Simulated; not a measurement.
# Cr2N2Br2, a composed functional: a self-consistent calculation at fixed positions

Program: an electronic-structure code (development build), plane waves with its own PAW datasets. The cell is a known structure type with other elements put in, then strained and with its atoms displaced. It was generated, and needn't be a real material.

## Input

Lengths are in Å, energies in eV and positions fractional. Keys for the starting density, mixing and convergence are left out.

```yaml
crystal:
  lattice:
    - [3.87768, -0.001224, 0.031984]
    - [-0.001024, 3.23529, 0.030854]
    - [0.069217, 0.079807, 8.656867]
  atoms:
    - { symbol: Cr, position: [0.263667, 0.266959, 0.115421], spin: 3.0 }
    - { symbol: Cr, position: [0.793858, 0.778967, 0.892742], spin: 3.0 }
    - { symbol: "N", position: [0.27265, 0.745363, 0.974329] }
    - { symbol: "N", position: [0.771586, 0.251325, 0.016131] }
    - { symbol: Br, position: [0.242336, 0.791862, 0.308138] }
    - { symbol: Br, position: [0.754604, 0.242941, 0.678217] }
kpoints:
  mp_grid: { grid: [3, 3, 1], shift: [0, 0, 0] }
magnetization:
  spin_polarized: true
scf:
  occupations: { method: fermi_dirac }
hamiltonian:
  pseudopotentials: { kind: paw }
  xc: { exchange: pbesol, correlation: pbesol, exx: { coeff: 0.244 } }
basis:
  ecutwfc: 420
```

## Result

The hybrid ran on the mesh above. Its free energy and density were then corrected to a 5×6×2 mesh, by adding the change that a PBEsol run showed between the two meshes.

- Free energy: -12976.2812 eV per cell, -2162.7135 eV per atom (its zero depends on the PAW datasets)
- Valence electrons: 52
- k-points at the start of the run: 5
- Spin: collinear
- Total spin moment of the cell: about 4.0 μB

Electrons near each atom are the smooth valence density's integral over a sphere (radii in Å: Cr 1.40, N 1.02, Br 1.40). The spheres may overlap, only waves up to 11 Å⁻¹ are summed, and the values aren't ionic charges. The spin moments are the program's own, from other spheres that don't overlap.

| Atom | Electrons | Spin moment, μB |
|---|---|---|
| Cr 1 | 13.89 | 2.37 |
| Cr 2 | 13.96 | 2.10 |
| N 3 | 4.82 | -0.61 |
| N 4 | 4.85 | -0.59 |
| Br 5 | 6.29 | -0.05 |
| Br 6 | 6.15 | -0.09 |

Long-wave Fourier components of the smooth valence density, as its integral over the cell times exp(-iG·r), in electrons:

| h k l | d, Å | Re | Im |
|---|---|---|---|
| 0 0 1 | 8.655 | 24.6 | -0.43 |
| 0 0 2 | 4.327 | 5.66 | -0.28 |
| 1 0 0 | 3.877 | 2.27 | -0.45 |
| 1 0 1 | 3.560 | -17.3 | 1.86 |
| 1 0 -1 | 3.517 | 19.8 | -2.32 |
| 0 1 0 | 3.235 | 1.62 | -0.24 |
| 0 1 1 | 3.049 | -7.31 | 1.54 |
| 0 1 -1 | 3.012 | 7.57 | -0.68 |
| 1 0 2 | 2.911 | -11.7 | 4.25 |
| 0 0 3 | 2.885 | 1.94 | 1.88 |
| 1 0 -2 | 2.865 | 12.3 | -1.66 |
| 0 1 2 | 2.615 | -21.3 | 3.17 |
| 0 1 -2 | 2.568 | 20.2 | -2.10 |
| 1 -1 0 | 2.485 | 7.03 | -0.15 |

This state isn't known to be the ground state.
